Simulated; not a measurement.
# MoKRb2F6, PBE +U: a self-consistent calculation at fixed positions

Program: an electronic-structure code (development build), plane waves with its own PAW datasets. The cell matches entry 1527539 of the Crystallography Open Database, at 0.971 times its volume per atom.

## Input

Lengths are in Å, energies in eV and positions fractional. Keys for the starting density, mixing and convergence are left out.

```yaml
crystal:
  lattice:
    - [0.0, 4.41177965, 4.41177965]
    - [4.41177965, 0.0, 4.41177965]
    - [4.41177965, 4.41177965, 0.0]
  atoms:
    - { symbol: Mo, position: [0.0, 0.0, 0.0] }
    - { symbol: K, position: [0.5, 0.5, 0.5] }
    - { symbol: Rb, position: [0.25, 0.25, 0.25] }
    - { symbol: Rb, position: [0.75, 0.75, 0.75] }
    - { symbol: F, position: [0.773, 0.227, 0.227] }
    - { symbol: F, position: [0.227, 0.773, 0.227] }
    - { symbol: F, position: [0.227, 0.773, 0.773] }
    - { symbol: F, position: [0.773, 0.227, 0.773] }
    - { symbol: F, position: [0.227, 0.227, 0.773] }
    - { symbol: F, position: [0.773, 0.773, 0.227] }
kpoints:
  mp_grid: { grid: [4, 4, 4], shift: [0.0, 0.0, 0.0] }
magnetization:
  spin_polarized: true
scf:
  occupations: { method: fermi_dirac }
hamiltonian:
  pseudopotentials: { kind: paw }
  xc: pbe
  hubbard:
    projectors: all-electron-ortho-atomic
    sites: [{ species: Mo, l: d, u_eff: 3.48 }]
total_charge: -2
basis:
  ecutwfc: 420
```

## Result

- Free energy: -17865.8277 eV per cell, -1786.5828 eV per atom (its zero depends on the PAW datasets)
- Energy extrapolated to zero smearing: -17865.7985 eV per cell
- Valence electrons: 85
- k-points at the start of the run: 36 (the crystal's symmetry wasn't imposed)
- Spin: collinear
- Total spin moment of the cell: about 2.1 μB

Electrons near each atom are the smooth valence density's integral over a sphere (radii in Å: Mo 1.40, K 1.40, Rb 1.40, F 0.96). The spheres may overlap, only waves up to 11 Å⁻¹ are summed, and the values aren't ionic charges. The spin moments are the program's own, from other spheres that don't overlap.

| Atom | Electrons | Spin moment, μB |
|---|---|---|
| Mo 1 | 13.49 | 1.02 |
| K 2 | 8.09 | 0.00 |
| Rb 3 | 7.52 | 0.01 |
| Rb 4 | 7.52 | 0.01 |
| F 5 | 6.78 | 0.03 |
| F 6 | 6.78 | 0.02 |
| F 7 | 6.78 | 0.03 |
| F 8 | 6.78 | 0.02 |
| F 9 | 6.78 | 0.03 |
| F 10 | 6.78 | 0.03 |

Eigenvalues of the Hubbard occupation matrices (spin up; spin down):

- Mo 1 4d: 0.20 0.21 0.98 0.99 0.99; 0.09 0.10 0.19 0.19 0.98

Long-wave Fourier components of the smooth valence density, as its integral over the cell times exp(-iG·r), in electrons:

| h k l | d, Å | Re | Im |
|---|---|---|---|
| 0 0 1 | 5.094 | 9.68 | 0.00 |
| 0 1 0 | 5.094 | 9.72 | 0.00 |
| 1 0 0 | 5.094 | 9.68 | 0.00 |
| 1 1 1 | 5.094 | 9.72 | 0.00 |
| 0 1 1 | 4.412 | 18.3 | 0.00 |
| 1 0 1 | 4.412 | 18.3 | 0.00 |
| 1 1 0 | 4.412 | 18.3 | 0.00 |
| 0 1 -1 | 3.120 | 11.7 | 0.00 |
| 1 0 -1 | 3.120 | 11.6 | 0.00 |
| 1 1 2 | 3.120 | 11.7 | 0.00 |
| 1 2 1 | 3.120 | 11.9 | 0.00 |
| 1 -1 0 | 3.120 | 11.7 | 0.00 |
| 2 1 1 | 3.120 | 11.7 | 0.00 |
| 0 1 2 | 2.660 | 0.96 | 0.00 |

This state isn't known to be the ground state.
